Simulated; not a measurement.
# Eu2Cl2O4H4, PBE: a self-consistent calculation at fixed positions

Program: an electronic-structure code (development build), plane waves with its own PAW datasets. The cell matches entry 4315691 of the Crystallography Open Database, at 0.995 times its volume per atom.

## Input

Lengths are in Å, energies in eV and positions fractional. Keys for the starting density, mixing and convergence are left out.

```yaml
crystal:
  lattice:
    - [6.15086653, 0.0, 0.0]
    - [0.0, 3.77616489, 0.0]
    - [-2.52457036, 0.0, 6.22973377]
  atoms:
    - { symbol: Eu, position: [0.30639, 0.25, 0.12951] }
    - { symbol: Eu, position: [0.69361, 0.75, 0.87049] }
    - { symbol: Cl, position: [0.246, 0.75, 0.4378] }
    - { symbol: Cl, position: [0.754, 0.25, 0.5622] }
    - { symbol: O, position: [0.097, 0.75, 0.9173] }
    - { symbol: O, position: [0.903, 0.25, 0.0827] }
    - { symbol: O, position: [0.568, 0.75, 0.1625] }
    - { symbol: O, position: [0.432, 0.25, 0.8375] }
    - { symbol: H, position: [0.08, 0.75, 0.831] }
    - { symbol: H, position: [0.92, 0.25, 0.169] }
    - { symbol: H, position: [0.63, 0.75, 0.24] }
    - { symbol: H, position: [0.37, 0.25, 0.76] }
kpoints:
  mp_grid: { grid: [3, 5, 3], shift: [0.5, 0.5, 0.0] }
magnetization:
  spin_polarized: true
scf:
  occupations: { method: fermi_dirac }
hamiltonian:
  pseudopotentials: { kind: paw }
  xc: pbe
basis:
  ecutwfc: 420
```

## Result

- Free energy: -21969.5623 eV per cell, -1830.7969 eV per atom (its zero depends on the PAW datasets)
- Energy extrapolated to zero smearing: -21969.3572 eV per cell
- Valence electrons: 76
- k-points at the start of the run: 15
- Spin: collinear
- Total spin moment of the cell: about 12.0 μB

Electrons near each atom are the smooth valence density's integral over a sphere (radii in Å: Eu 1.40, Cl 1.28, O 0.95, H 0.66). The spheres may overlap, only waves up to 11 Å⁻¹ are summed, and the values aren't ionic charges. The spin moments are the program's own, from other spheres that don't overlap.

| Atom | Electrons | Spin moment, μB |
|---|---|---|
| Eu 1 | 14.66 | 5.99 |
| Eu 2 | 14.66 | 5.99 |
| Cl 3 | 6.22 | -0.07 |
| Cl 4 | 6.22 | -0.07 |
| O 5 | 6.30 | -0.01 |
| O 6 | 6.30 | -0.01 |
| O 7 | 6.32 | 0.00 |
| O 8 | 6.32 | 0.00 |
| H 9 | 2.88 | 0.00 |
| H 10 | 2.88 | 0.00 |
| H 11 | 3.05 | 0.00 |
| H 12 | 3.05 | 0.00 |

Long-wave Fourier components of the smooth valence density, as its integral over the cell times exp(-iG·r), in electrons:

| h k l | d, Å | Re | Im |
|---|---|---|---|
| 0 0 1 | 6.230 | 25.4 | 0.00 |
| 1 0 0 | 5.701 | -10.1 | 0.00 |
| 1 0 -1 | 5.316 | 10.4 | 0.00 |
| 1 0 1 | 3.588 | -13.1 | 0.00 |
| 1 0 -2 | 3.305 | 13.7 | 0.00 |
| 0 1 1 | 3.229 | -8.17 | 0.00 |
| 0 1 -1 | 3.229 | 8.17 | 0.00 |
| 1 1 0 | 3.148 | -9.91 | 0.00 |
| 1 -1 0 | 3.148 | 9.91 | 0.00 |
| 0 0 2 | 3.115 | 3.11 | 0.00 |
| 1 1 -1 | 3.079 | -8.70 | 0.00 |
| 1 -1 -1 | 3.079 | 8.70 | 0.00 |
| 2 0 -1 | 3.063 | -4.24 | 0.00 |
| 2 0 0 | 2.850 | -10.8 | 0.00 |

This state isn't known to be the ground state.
